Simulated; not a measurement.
# Ca10Hg6, a composed functional: a self-consistent calculation at fixed positions

Program: an electronic-structure code (development build), plane waves with its own PAW datasets. The cell is a slab in vacuum. It was generated, and needn't be a real material.

## Input

Lengths are in Å, energies in eV and positions fractional. Keys for the starting density, mixing and convergence are left out.

```yaml
crystal:
  lattice:
    - [8.215326, 0.0, 0.0]
    - [4.178172, -8.487517, 0.0]
    - [0.0, 0.0, 15.586753]
  atoms:
    - { symbol: Ca, position: [0.774735, 0.76587, 0.047242] }
    - { symbol: Ca, position: [0.263611, 0.825257, 0.124476] }
    - { symbol: Ca, position: [0.309524, 0.083347, 0.346573] }
    - { symbol: Ca, position: [0.864145, 0.989396, 0.275285] }
    - { symbol: Ca, position: [0.61719, 0.44478, 0.138346] }
    - { symbol: Ca, position: [0.077636, 0.527019, 0.214512] }
    - { symbol: Ca, position: [0.812653, 0.771108, 0.446945] }
    - { symbol: Ca, position: [0.325668, 0.698592, 0.361945] }
    - { symbol: Ca, position: [0.823859, 0.391522, 0.347444] }
    - { symbol: Ca, position: [0.430958, 0.133744, 0.134162] }
    - { symbol: Hg, position: [0.245104, 0.500041, 0.015664] }
    - { symbol: Hg, position: [0.619266, 0.771381, 0.246043] }
    - { symbol: Hg, position: [0.850891, 0.050621, 0.067529] }
    - { symbol: Hg, position: [0.15616, 0.456885, 0.411139] }
    - { symbol: Hg, position: [0.031891, 0.202481, 0.185696] }
    - { symbol: Hg, position: [0.496625, 0.31037, 0.301593] }
kpoints:
  mp_grid: { grid: [3, 2, 1], shift: [0.0, 0.5, 0.0] }
magnetization:
  spin_polarized: false
scf:
  occupations: { method: fermi_dirac }
  lower_state_search: "off"
hamiltonian:
  pseudopotentials: { kind: paw }
  xc:
    exchange: { pbe: { weight: 1.0, kappa: 0.562, mu: 0.1341 } }
    correlation: { pbe: { weight: 1.0, beta: 0.0484 } }
basis:
  ecutwfc: 420
```

## Result

- Free energy: -100027.3751 eV per cell, -6251.7109 eV per atom (its zero depends on the PAW datasets)
- Energy extrapolated to zero smearing: -100027.1170 eV per cell
- Valence electrons: 220
- k-points at the start of the run: 3
- Spin: not polarised

Electrons near each atom are the smooth valence density's integral over a sphere (radii in Å: Ca 1.40, Hg 1.40). The spheres may overlap, only waves up to 11 Å⁻¹ are summed, and the values aren't ionic charges.

| Atom | Electrons |
|---|---|
| Ca 1 | 8.33 |
| Ca 2 | 8.34 |
| Ca 3 | 8.35 |
| Ca 4 | 8.36 |
| Ca 5 | 8.35 |
| Ca 6 | 8.37 |
| Ca 7 | 8.31 |
| Ca 8 | 8.33 |
| Ca 9 | 8.39 |
| Ca 10 | 8.37 |
| Hg 11 | 18.50 |
| Hg 12 | 18.57 |
| Hg 13 | 18.56 |
| Hg 14 | 18.59 |
| Hg 15 | 18.62 |
| Hg 16 | 18.61 |

Long-wave Fourier components of the smooth valence density, as its integral over the cell times exp(-iG·r), in electrons:

| h k l | d, Å | Re | Im |
|---|---|---|---|
| 0 0 1 | 15.587 | 25.7 | -147 |
| 0 1 0 | 8.488 | -16.2 | -11.3 |
| 0 0 2 | 7.793 | -20.1 | -5.53 |
| 0 1 1 | 7.454 | 1.35 | 0.60 |
| 0 1 -1 | 7.454 | 31.4 | -4.86 |
| 1 1 0 | 7.419 | -11.8 | 27.4 |
| 1 0 0 | 7.371 | 7.65 | -5.94 |
| 1 1 1 | 6.699 | 20.8 | 14.8 |
| 1 1 -1 | 6.699 | 23.0 | 2.15 |
| 1 0 1 | 6.663 | 7.70 | 9.57 |
| 1 0 -1 | 6.663 | 3.37 | 2.67 |
| 0 1 2 | 5.740 | -14.3 | -13.4 |
| 0 1 -2 | 5.740 | -10.6 | 44.6 |
| 1 1 2 | 5.373 | -14.3 | 19.4 |

This state isn't known to be the ground state.
